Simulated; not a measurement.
# Rb2Sn2Sb2, r2SCAN: a self-consistent calculation at fixed positions

Program: an electronic-structure code (development build), plane waves with its own PAW datasets. The cell is a known structure type with other elements put in, at an estimated volume, with no exact symmetry. It was generated, and needn't be a real material.

## Input

Lengths are in Å, energies in eV and positions fractional. Keys for the starting density, mixing and convergence are left out.

```yaml
crystal:
  lattice:
    - [2.264894, 3.88429723, -0.0450846]
    - [-2.29975122, 3.90442143, -0.00482002]
    - [-0.1216348, -0.08703942, 13.68585445]
  atoms:
    - { symbol: Rb, position: [0.19057, 0.420257, 0.682678] }
    - { symbol: Rb, position: [0.645841, 0.66354, 0.225806] }
    - { symbol: Sn, position: [0.981332, 0.054571, 0.998412] }
    - { symbol: Sn, position: [0.044601, 0.017201, 0.519639] }
    - { symbol: Sb, position: [0.359713, 0.316187, 0.37028] }
    - { symbol: Sb, position: [0.719663, 0.557746, 0.911947] }
kpoints:
  mp_grid: { grid: [5, 5, 2], shift: [0.5, 0.0, 0.0] }
magnetization:
  spin_polarized: false
scf:
  occupations: { method: fermi_dirac, width: 0.1014 }
  lower_state_search: "off"
hamiltonian:
  pseudopotentials: { kind: paw }
  xc: r2scan
basis:
  ecutwfc: 500
```

## Result

- Free energy: -31630.2181 eV per cell, -5271.7030 eV per atom (its zero depends on the PAW datasets)
- Energy extrapolated to zero smearing: -31630.1903 eV per cell
- Valence electrons: 76
- k-points at the start of the run: 26
- Spin: not polarised

Electrons near each atom are the smooth valence density's integral over a sphere (radii in Å: Rb 1.40, Sn 1.40, Sb 1.40). The spheres may overlap, only waves up to 11 Å⁻¹ are summed, and the values aren't ionic charges.

| Atom | Electrons |
|---|---|
| Rb 1 | 7.49 |
| Rb 2 | 7.50 |
| Sn 3 | 12.40 |
| Sn 4 | 12.07 |
| Sb 5 | 13.02 |
| Sb 6 | 13.33 |

Long-wave Fourier components of the smooth valence density, as its integral over the cell times exp(-iG·r), in electrons:

| h k l | d, Å | Re | Im |
|---|---|---|---|
| 0 0 1 | 13.683 | 0.32 | -1.82 |
| 0 0 2 | 6.842 | 17.6 | 14.8 |
| 0 0 3 | 4.561 | 11.6 | 11.9 |
| 0 1 0 | 3.953 | -2.95 | -8.27 |
| 1 0 0 | 3.922 | 9.16 | -0.07 |
| 1 1 0 | 3.894 | 5.97 | -8.50 |
| 0 1 1 | 3.807 | -6.38 | 6.99 |
| 1 0 -1 | 3.792 | 4.39 | 10.9 |
| 0 1 -1 | 3.789 | -2.43 | 11.8 |
| 1 1 -1 | 3.758 | -1.16 | -17.8 |
| 1 0 1 | 3.749 | -0.34 | 30.6 |
| 1 1 1 | 3.733 | 8.41 | -14.0 |
| 0 1 2 | 3.436 | 23.8 | -14.7 |
| 1 0 -2 | 3.435 | 22.6 | 13.2 |

This state isn't known to be the ground state.
